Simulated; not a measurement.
# CdTiO3, r2SCAN +U: a self-consistent calculation at fixed positions

Program: an electronic-structure code (development build), plane waves with its own PAW datasets. The cell is strained, with displaced atoms. It was generated, and needn't be a real material.

## Input

Lengths are in Å, energies in eV and positions fractional. Keys for the starting density, mixing and convergence are left out.

```yaml
crystal:
  lattice:
    - [3.642607, -0.075607, 0.100373]
    - [-0.075607, 3.769377, -0.00528]
    - [0.100373, -0.00528, 3.699926]
  atoms:
    - { symbol: Cd, position: [0.981886, 0.01981, 0.0375] }
    - { symbol: Ti, position: [0.509685, 0.514067, 0.478139] }
    - { symbol: O, position: [0.008233, 0.937904, 0.503323] }
    - { symbol: O, position: [0.435326, 0.032783, 0.963586] }
    - { symbol: O, position: [0.990403, 0.491169, 0.0512] }
kpoints:
  mp_grid: { grid: [5, 5, 5], shift: [0.5, 0.5, 0.5] }
magnetization:
  spin_polarized: true
scf:
  occupations: { method: fermi_dirac, width: 0.0982 }
hamiltonian:
  pseudopotentials: { kind: paw }
  xc: r2scan
  hubbard: { projectors: atomic, sites: [{ species: Ti, l: d, u_eff: 5.8 }] }
basis:
  ecutwfc: 500
```

## Result

- Free energy: -12465.7931 eV per cell, -2493.1586 eV per atom (its zero depends on the PAW datasets)
- Energy extrapolated to zero smearing: -12465.7771 eV per cell
- Valence electrons: 50
- k-points at the start of the run: 63
- Spin: collinear
- Total spin moment of the cell: about 1.9 μB

Electrons near each atom are the smooth valence density's integral over a sphere (radii in Å: Cd 1.40, Ti 1.40, O 0.95). The spheres may overlap, only waves up to 11 Å⁻¹ are summed, and the values aren't ionic charges. The spin moments are the program's own, from other spheres that don't overlap.

| Atom | Electrons | Spin moment, μB |
|---|---|---|
| Cd 1 | 21.35 | 0.00 |
| Ti 2 | 10.48 | 1.54 |
| O 3 | 5.91 | 0.00 |
| O 4 | 6.00 | 0.00 |
| O 5 | 5.90 | 0.00 |

Eigenvalues of the Hubbard occupation matrices (spin up; spin down):

- Ti 2 3d: 0.11 0.12 0.15 0.99 0.99; 0.08 0.09 0.10 0.11 0.14

Long-wave Fourier components of the smooth valence density, as the integral over the cell of the density times exp(-iG·r), in electrons:

| h k l | d, Å | Re | Im |
|---|---|---|---|
| 0 1 0 | 3.767 | 11.2 | -0.50 |
| 0 0 1 | 3.696 | 10.9 | -4.99 |
| 1 0 0 | 3.636 | 11.9 | 0.29 |
| 1 -1 0 | 2.671 | 14.7 | -1.12 |
| 1 0 1 | 2.666 | 15.2 | -4.21 |
| 0 1 -1 | 2.640 | 14.6 | -5.11 |
| 0 1 1 | 2.637 | 14.1 | -4.26 |
| 1 1 0 | 2.565 | 14.0 | -0.99 |
| 1 0 -1 | 2.524 | 12.9 | 3.69 |
| 1 -1 1 | 2.208 | -3.84 | -0.81 |
| 1 1 1 | 2.145 | -5.15 | -4.12 |
| 1 -1 -1 | 2.124 | -5.69 | 4.15 |
| 1 1 -1 | 2.071 | -4.66 | 1.24 |
| 0 2 0 | 1.883 | 20.3 | -1.78 |

This state isn't known to be the ground state.
